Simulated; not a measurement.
# AmP, r2SCAN: a self-consistent calculation at fixed positions

Program: an electronic-structure code (development build), plane waves with its own PAW datasets. The cell matches entry 1008974 of the Crystallography Open Database, at 1.003 times its volume per atom.

## Input

Lengths are in Å, energies in eV and positions fractional. Keys for the starting density, mixing and convergence are left out.

```yaml
crystal:
  lattice:
    - [0.0, 2.858188, 2.858188]
    - [2.858188, 0.0, 2.858188]
    - [2.858188, 2.858188, 0.0]
  atoms:
    - { symbol: Am, position: [0.0, 0.0, 0.0] }
    - { symbol: P, position: [0.5, 0.5, 0.5] }
kpoints:
  mp_grid: { grid: [5, 5, 5], shift: [0.0, 0.0, 0.0] }
magnetization:
  spin_polarized: false
scf:
  occupations: { method: cold, width: 0.0749 }
hamiltonian:
  pseudopotentials: { kind: paw }
  xc: r2scan
basis:
  ecutwfc: 500
```

## Result

- Free energy: -16378.4574 eV per cell, -8189.2287 eV per atom (its zero depends on the PAW datasets)
- Energy extrapolated to zero smearing: -16378.4580 eV per cell
- Valence electrons: 22
- k-points at the start of the run: 63 (the crystal's symmetry wasn't imposed)
- Spin: not polarised

Electrons near each atom are the smooth valence density's integral over a sphere (radii in Å: Am 1.40, P 1.39). The spheres may overlap, only waves up to 11 Å⁻¹ are summed, and the values aren't ionic charges.

| Atom | Electrons |
|---|---|
| Am 1 | 14.29 |
| P 2 | 4.69 |

Long-wave Fourier components of the smooth valence density, as the integral over the cell of the density times exp(-iG·r), in electrons:

| h k l | d, Å | Re | Im |
|---|---|---|---|
| 0 0 1 | 3.300 | 7.20 | 0.00 |
| 0 1 0 | 3.300 | 7.20 | 0.00 |
| 1 0 0 | 3.300 | 7.21 | 0.00 |
| 1 1 1 | 3.300 | 7.20 | 0.00 |
| 0 1 1 | 2.858 | 9.70 | 0.00 |
| 1 0 1 | 2.858 | 9.70 | 0.00 |
| 1 1 0 | 2.858 | 9.70 | 0.00 |
| 0 1 -1 | 2.021 | 4.97 | 0.00 |
| 1 0 -1 | 2.021 | 4.97 | 0.00 |
| 1 1 2 | 2.021 | 4.97 | 0.00 |
| 1 2 1 | 2.021 | 4.97 | 0.00 |
| 1 -1 0 | 2.021 | 4.97 | 0.00 |
| 2 1 1 | 2.021 | 4.97 | 0.00 |
| 0 1 2 | 1.724 | 3.31 | 0.00 |

This state isn't known to be the ground state.
